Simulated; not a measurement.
# F, PBE: a self-consistent calculation at fixed positions

Program: an electronic-structure code (development build), plane waves with its own PAW datasets. The system is an isolated atom, molecule or cluster in a periodic box.

## Input

Lengths are in Å, energies in eV and positions fractional. Keys for the starting density, mixing and convergence are left out.

```yaml
crystal:
  lattice:
    - [6.252818, 0.0, 0.0]
    - [0.0, 8.897942, 0.0]
    - [0.0, 0.0, 5.480433]
  atoms:
    - { symbol: F, position: [0.083724, 0.861469, 0.699894] }
kpoints:
  mp_grid: { grid: [1, 1, 1], shift: [0.0, 0.0, 0.0] }
magnetization:
  spin_polarized: false
scf:
  occupations: { method: fermi_dirac }
  lower_state_search: "off"
hamiltonian:
  pseudopotentials: { kind: paw }
  xc: pbe
basis:
  ecutwfc: 420
```

## Result

- Free energy: -804.0238 eV per cell, -804.0238 eV per atom (its zero depends on the PAW datasets)
- Energy extrapolated to zero smearing: -803.8887 eV per cell
- Valence electrons: 7
- k-points at the start of the run: 1
- Spin: not polarised

Electrons near each atom are the smooth valence density's integral over a sphere (radii in Å: F 0.96). The spheres may overlap, only waves up to 11 Å⁻¹ are summed, and the values aren't ionic charges.

| Atom | Electrons |
|---|---|
| F 1 | 6.24 |

Long-wave Fourier components of the smooth valence density, as its integral over the cell times exp(-iG·r), in electrons:

| h k l | d, Å | Re | Im |
|---|---|---|---|
| 0 1 0 | 8.898 | 4.36 | 5.17 |
| 1 0 0 | 6.253 | 5.64 | -3.28 |
| 0 0 1 | 5.480 | -1.98 | 6.08 |
| 1 1 0 | 5.116 | 5.94 | 2.13 |
| 1 -1 0 | 5.116 | 1.09 | -6.21 |
| 0 1 1 | 4.666 | -5.73 | 2.32 |
| 0 1 -1 | 4.666 | 3.26 | -5.25 |
| 0 2 0 | 4.449 | -1.03 | 6.02 |
| 1 0 1 | 4.121 | 1.25 | 5.85 |
| 1 0 -1 | 4.121 | -4.45 | -3.98 |
| 1 1 1 | 3.740 | -3.54 | 4.57 |
| 1 1 -1 | 3.740 | 0.17 | -5.79 |
| 1 -1 1 | 3.740 | 5.11 | 2.72 |
| 1 -1 -1 | 3.740 | -5.73 | 0.81 |

This state isn't known to be the ground state.
